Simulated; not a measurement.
# TlO3H3, r2SCAN: a self-consistent calculation at fixed positions

Program: an electronic-structure code (development build), plane waves with its own PAW datasets. The system is an isolated atom, molecule or cluster in a periodic box.

## Input

Lengths are in Å, energies in eV and positions fractional. Keys for the starting density, mixing and convergence are left out.

```yaml
crystal:
  lattice:
    - [14.706456, 0.0, 0.0]
    - [0.0, 14.706456, 0.0]
    - [0.0, 0.0, 14.706456]
  atoms:
    - { symbol: Tl, position: [0.5, 0.5, 0.5] }
    - { symbol: O, position: [0.625857564, 0.5, 0.551704403] }
    - { symbol: H, position: [0.628906868, 0.5, 0.617647424] }
    - { symbol: O, position: [0.437071218, 0.608995848, 0.551704403] }
    - { symbol: H, position: [0.435546566, 0.611636623, 0.617647424] }
    - { symbol: O, position: [0.437071218, 0.391004152, 0.551704403] }
    - { symbol: H, position: [0.435546566, 0.388363377, 0.617647424] }
kpoints:
  mp_grid: { grid: [1, 1, 1], shift: [0.0, 0.0, 0.0] }
magnetization:
  spin_polarized: false
scf:
  occupations: { method: fermi_dirac, width: 0.045 }
  lower_state_search: "off"
hamiltonian:
  pseudopotentials: { kind: paw }
  xc: r2scan
basis:
  ecutwfc: 500
```

## Result

- Free energy: -13206.3909 eV per cell, -1886.6273 eV per atom (its zero depends on the PAW datasets)
- Energy extrapolated to zero smearing: -13206.3909 eV per cell
- Valence electrons: 34
- k-points at the start of the run: 1
- Spin: not polarised

Electrons near each atom are the smooth valence density's integral over a sphere (radii in Å: Tl 1.40, O 0.95, H 0.66). The spheres may overlap, only waves up to 11 Å⁻¹ are summed, and the values aren't ionic charges.

| Atom | Electrons |
|---|---|
| Tl 1 | 11.57 |
| O 2 | 5.83 |
| H 3 | 1.04 |
| O 4 | 5.83 |
| H 5 | 1.04 |
| O 6 | 5.83 |
| H 7 | 1.04 |

Long-wave Fourier components of the smooth valence density, as its integral over the cell times exp(-iG·r), in electrons:

| h k l | d, Å | Re | Im |
|---|---|---|---|
| 0 0 1 | 14.707 | -31.8 | 7.71 |
| 0 1 0 | 14.707 | -30.0 | 0.00 |
| 1 0 0 | 14.707 | -30.0 | -0.43 |
| 0 1 1 | 10.399 | 28.2 | -6.44 |
| 0 1 -1 | 10.399 | 28.2 | 6.44 |
| 1 0 1 | 10.399 | 28.3 | -6.05 |
| 1 0 -1 | 10.399 | 28.0 | 6.83 |
| 1 1 0 | 10.399 | 26.4 | -0.81 |
| 1 -1 0 | 10.399 | 26.4 | -0.81 |
| 1 1 1 | 8.491 | -24.6 | 6.04 |
| 1 1 -1 | 8.491 | -25.1 | -4.56 |
| 1 -1 1 | 8.491 | -24.6 | 6.04 |
| 1 -1 -1 | 8.491 | -25.1 | -4.56 |
| 0 0 2 | 7.353 | 26.0 | -13.4 |

This state isn't known to be the ground state.
